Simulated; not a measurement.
# CrSi15C16, r2SCAN: a self-consistent calculation at fixed positions

Program: an electronic-structure code (development build), plane waves with its own PAW datasets. The cell is a slab in vacuum. It was generated, and needn't be a real material.

## Input

Lengths are in Å, energies in eV and positions fractional. Keys for the starting density, mixing and convergence are left out.

```yaml
crystal:
  lattice:
    - [12.33857639, 0.0, 0.0]
    - [-6.1692882, 10.6855206, 0.0]
    - [0.0, 0.0, 12.0]
  atoms:
    - { symbol: Cr, position: [0.0, 0.0, 0.5], spin: 3.0 }
    - { symbol: Si, position: [0.0, 0.25, 0.5] }
    - { symbol: Si, position: [0.0, 0.5, 0.5] }
    - { symbol: Si, position: [0.0, 0.75, 0.5] }
    - { symbol: Si, position: [0.25, 0.0, 0.5] }
    - { symbol: Si, position: [0.25, 0.25, 0.5] }
    - { symbol: Si, position: [0.25, 0.5, 0.5] }
    - { symbol: Si, position: [0.25, 0.75, 0.5] }
    - { symbol: Si, position: [0.5, 0.0, 0.5] }
    - { symbol: Si, position: [0.5, 0.25, 0.5] }
    - { symbol: Si, position: [0.5, 0.5, 0.5] }
    - { symbol: Si, position: [0.5, 0.75, 0.5] }
    - { symbol: Si, position: [0.75, 0.0, 0.5] }
    - { symbol: Si, position: [0.75, 0.25, 0.5] }
    - { symbol: Si, position: [0.75, 0.5, 0.5] }
    - { symbol: Si, position: [0.75, 0.75, 0.5] }
    - { symbol: C, position: [0.085630716, 0.171261433, 0.5] }
    - { symbol: C, position: [0.083333333, 0.416666667, 0.5] }
    - { symbol: C, position: [0.083333333, 0.666666667, 0.5] }
    - { symbol: C, position: [0.085630716, 0.914369284, 0.5] }
    - { symbol: C, position: [0.333333333, 0.166666667, 0.5] }
    - { symbol: C, position: [0.333333333, 0.416666667, 0.5] }
    - { symbol: C, position: [0.333333333, 0.666666667, 0.5] }
    - { symbol: C, position: [0.333333333, 0.916666667, 0.5] }
    - { symbol: C, position: [0.583333333, 0.166666667, 0.5] }
    - { symbol: C, position: [0.583333333, 0.416666667, 0.5] }
    - { symbol: C, position: [0.583333333, 0.666666667, 0.5] }
    - { symbol: C, position: [0.583333333, 0.916666667, 0.5] }
    - { symbol: C, position: [0.833333333, 0.166666667, 0.5] }
    - { symbol: C, position: [0.833333333, 0.416666667, 0.5] }
    - { symbol: C, position: [0.833333333, 0.666666667, 0.5] }
    - { symbol: C, position: [0.828738567, 0.914369284, 0.5] }
kpoints:
  mp_grid: { grid: [2, 2, 1], shift: [0.0, 0.0, 0.0] }
magnetization:
  spin_polarized: true
scf:
  occupations: { method: gaussian, width: 0.0393 }
hamiltonian:
  pseudopotentials: { kind: paw }
  xc: r2scan
basis:
  ecutwfc: 500
total_charge: -1
```

## Result

- Free energy: -16984.2913 eV per cell, -530.7591 eV per atom (its zero depends on the PAW datasets)
- Energy extrapolated to zero smearing: -16984.2913 eV per cell
- Valence electrons: 139
- k-points at the start of the run: 2
- Spin: collinear
- Total spin moment of the cell: about 3.0 μB

Electrons near each atom are the smooth valence density's integral over a sphere (radii in Å: Cr 1.40, Si 1.40, C 1.06). The spheres may overlap, only waves up to 11 Å⁻¹ are summed, and the values aren't ionic charges. The spin moments are the program's own, from other spheres that don't overlap.

| Atom | Electrons | Spin moment, μB |
|---|---|---|
| Cr 1 | 14.25 | 2.00 |
| Si 2 | 4.51 | 0.01 |
| Si 3 | 4.46 | 0.00 |
| Si 4 | 4.51 | 0.01 |
| Si 5 | 4.51 | 0.01 |
| Si 6 | 4.51 | 0.01 |
| Si 7 | 4.46 | 0.01 |
| Si 8 | 4.46 | 0.01 |
| Si 9 | 4.46 | 0.00 |
| Si 10 | 4.46 | 0.00 |
| Si 11 | 4.46 | 0.00 |
| Si 12 | 4.46 | 0.01 |
| Si 13 | 4.51 | 0.01 |
| Si 14 | 4.46 | 0.00 |
| Si 15 | 4.46 | 0.00 |
| Si 16 | 4.51 | 0.01 |
| C 17 | 4.26 | -0.10 |
| C 18 | 4.24 | -0.01 |
| C 19 | 4.24 | -0.01 |
| C 20 | 4.26 | -0.10 |
| C 21 | 4.24 | -0.01 |
| C 22 | 4.24 | -0.01 |
| C 23 | 4.24 | -0.01 |
| C 24 | 4.24 | -0.01 |
| C 25 | 4.25 | 0.00 |
| C 26 | 4.25 | 0.00 |
| C 27 | 4.24 | -0.01 |
| C 28 | 4.24 | -0.01 |
| C 29 | 4.24 | -0.01 |
| C 30 | 4.25 | 0.00 |
| C 31 | 4.24 | -0.01 |
| C 32 | 4.26 | -0.10 |

Long-wave Fourier components of the smooth valence density, as its integral over the cell times exp(-iG·r), in electrons:

| h k l | d, Å | Re | Im |
|---|---|---|---|
| 0 0 1 | 12.000 | -132 | 0.00 |
| 0 1 0 | 10.685 | 9.85 | 0.07 |
| 1 0 0 | 10.685 | 9.85 | -0.07 |
| 1 -1 0 | 10.685 | 9.85 | 0.07 |
| 1 0 1 | 7.980 | -9.70 | 0.06 |
| 1 0 -1 | 7.980 | -9.70 | 0.06 |
| 1 -1 1 | 7.980 | -9.70 | -0.06 |
| 1 -1 -1 | 7.980 | -9.70 | -0.06 |
| 0 1 1 | 7.980 | -9.70 | -0.06 |
| 0 1 -1 | 7.980 | -9.70 | -0.06 |
| 1 -2 0 | 6.169 | 9.34 | 0.00 |
| 2 -1 0 | 6.169 | 9.34 | 0.00 |
| 1 1 0 | 6.169 | 9.34 | 0.00 |
| 0 0 2 | 6.000 | 112 | 0.00 |

This state isn't known to be the ground state.
